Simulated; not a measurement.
# Sc2B4N4, PBEsol: a self-consistent calculation at fixed positions

Program: an electronic-structure code (development build), plane waves with its own PAW datasets. The cell is a known structure type with other elements put in, at an estimated volume. It was generated, and needn't be a real material.

## Input

Lengths are in Å, energies in eV and positions fractional. Keys for the starting density, mixing and convergence are left out.

```yaml
crystal:
  lattice:
    - [5.291241, 0.0, 0.0]
    - [0.0, 5.291241, 0.0]
    - [0.0, 0.0, 3.427692]
  atoms:
    - { symbol: Sc, position: [0.0, 0.0, 0.0] }
    - { symbol: Sc, position: [0.5, 0.5, 0.0] }
    - { symbol: B, position: [0.3629, 0.8629, 0.5] }
    - { symbol: B, position: [0.1371, 0.3629, 0.5] }
    - { symbol: B, position: [0.6371, 0.1371, 0.5] }
    - { symbol: B, position: [0.8629, 0.6371, 0.5] }
    - { symbol: "N", position: [0.1618, 0.6618, 0.5] }
    - { symbol: "N", position: [0.3382, 0.1618, 0.5] }
    - { symbol: "N", position: [0.8382, 0.3382, 0.5] }
    - { symbol: "N", position: [0.6618, 0.8382, 0.5] }
kpoints:
  mp_grid: { grid: [4, 4, 5], shift: [0.0, 0.0, 0.0] }
magnetization:
  spin_polarized: false
scf:
  occupations: { method: fermi_dirac }
  lower_state_search: "off"
hamiltonian:
  pseudopotentials: { kind: paw }
  xc: pbesol
total_charge: 2
basis:
  ecutwfc: 420
```

## Result

- Free energy: -6376.1290 eV per cell, -637.6129 eV per atom (its zero depends on the PAW datasets)
- Energy extrapolated to zero smearing: -6376.0898 eV per cell
- Valence electrons: 52
- k-points at the start of the run: 18
- Spin: not polarised

Electrons near each atom are the smooth valence density's integral over a sphere (radii in Å: Sc 1.40, B 1.15, N 1.02). The spheres may overlap, only waves up to 11 Å⁻¹ are summed, and the values aren't ionic charges.

| Atom | Electrons |
|---|---|
| Sc 1 | 9.38 |
| Sc 2 | 9.38 |
| B 3 | 3.71 |
| B 4 | 3.71 |
| B 5 | 3.71 |
| B 6 | 3.71 |
| N 7 | 5.13 |
| N 8 | 5.13 |
| N 9 | 5.13 |
| N 10 | 5.13 |

Long-wave Fourier components of the smooth valence density, as its integral over the cell times exp(-iG·r), in electrons:

| h k l | d, Å | Re | Im |
|---|---|---|---|
| 1 1 0 | 3.741 | 7.59 | 0.00 |
| 1 -1 0 | 3.741 | 7.59 | 0.00 |
| 0 0 1 | 3.428 | -6.50 | 0.00 |
| 0 2 0 | 2.646 | 5.21 | 0.00 |
| 2 0 0 | 2.646 | 5.21 | 0.00 |
| 1 1 1 | 2.527 | 15.4 | 0.00 |
| 1 1 -1 | 2.527 | 15.4 | 0.00 |
| 1 -1 1 | 2.527 | 15.4 | 0.00 |
| 1 -1 -1 | 2.527 | 15.4 | 0.00 |
| 1 2 0 | 2.366 | -5.71 | 0.00 |
| 1 -2 0 | 2.366 | 5.71 | 0.00 |
| 2 1 0 | 2.366 | 5.71 | 0.00 |
| 2 -1 0 | 2.366 | -5.71 | 0.00 |
| 0 2 1 | 2.094 | 13.0 | 0.00 |

This state isn't known to be the ground state.
